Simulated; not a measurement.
# O6NiMoSr2, r2SCANh: a self-consistent calculation at fixed positions

Program: an electronic-structure code (development build), plane waves with its own PAW datasets. The cell is strained, with displaced atoms. It was generated, and needn't be a real material.

## Input

Lengths are in Å, energies in eV and positions fractional. Keys for the starting density, mixing and convergence are left out.

```yaml
crystal:
  lattice:
    - [-0.007706, 5.676791, -0.025349]
    - [5.635692, -0.007706, 0.012304]
    - [2.80524, 2.852575, -4.031641]
  atoms:
    - { symbol: O, position: [0.237411, 0.240866, 0.519004] }
    - { symbol: O, position: [0.766718, 0.748703, 0.493261] }
    - { symbol: Ni, position: [0.490791, 0.505734, 0.991392] }
    - { symbol: Mo, position: [0.98424, 0.001368, 0.02364] }
    - { symbol: Sr, position: [0.755221, 0.250449, 0.491044] }
    - { symbol: Sr, position: [0.231954, 0.709516, 0.522978] }
    - { symbol: O, position: [0.191844, 0.248603, 0.027614] }
    - { symbol: O, position: [0.276256, 0.782761, 0.996315] }
    - { symbol: O, position: [0.781036, 0.735536, 0.005296] }
    - { symbol: O, position: [0.730944, 0.211997, 0.006155] }
kpoints:
  mp_grid: { grid: [2, 2, 3], shift: [0, 0, 0] }
magnetization:
  spin_polarized: false
scf:
  occupations: { method: fermi_dirac }
hamiltonian:
  pseudopotentials: { kind: paw }
  xc: r2scanh
basis:
  ecutwfc: 500
```

## Result

The hybrid ran on the mesh above. Its free energy and density were then corrected to a 4×4×5 mesh, by adding the change that an r2SCAN run showed between the two meshes.

- Free energy: -21338.7363 eV per cell, -2133.8736 eV per atom (its zero depends on the PAW datasets)
- Valence electrons: 88
- k-points at the start of the run: 8
- Spin: not polarised

Electrons near each atom are the smooth valence density's integral over a sphere (radii in Å: O 0.95, Ni 1.38, Mo 1.40, Sr 1.40). The spheres may overlap, only waves up to 11 Å⁻¹ are summed, and the values aren't ionic charges.

| Atom | Electrons |
|---|---|
| O 1 | 5.69 |
| O 2 | 5.76 |
| Ni 3 | 17.61 |
| Mo 4 | 13.58 |
| Sr 5 | 7.97 |
| Sr 6 | 7.98 |
| O 7 | 5.80 |
| O 8 | 5.70 |
| O 9 | 5.71 |
| O 10 | 5.74 |

Long-wave Fourier components of the smooth valence density, as its integral over the cell times exp(-iG·r), in electrons:

| h k l | d, Å | Re | Im |
|---|---|---|---|
| 1 0 1 | 4.659 | -3.97 | -2.20 |
| 0 1 0 | 4.626 | -4.88 | 0.32 |
| 1 0 0 | 4.620 | -1.96 | 0.37 |
| 0 1 1 | 4.607 | -3.65 | -1.60 |
| 0 0 1 | 4.025 | 22.5 | -0.80 |
| 1 -1 0 | 4.005 | 22.0 | 3.76 |
| 1 1 1 | 3.994 | 22.2 | -1.58 |
| 1 -1 1 | 2.852 | 19.6 | 1.13 |
| 1 1 2 | 2.840 | 19.4 | 1.88 |
| 2 0 1 | 2.838 | 21.1 | 2.29 |
| 1 1 0 | 2.830 | 19.4 | 0.94 |
| 1 -1 -1 | 2.826 | 19.1 | 3.41 |
| 0 2 1 | 2.818 | 20.4 | 0.42 |
| 1 0 2 | 2.434 | -7.19 | -3.21 |

This state isn't known to be the ground state.
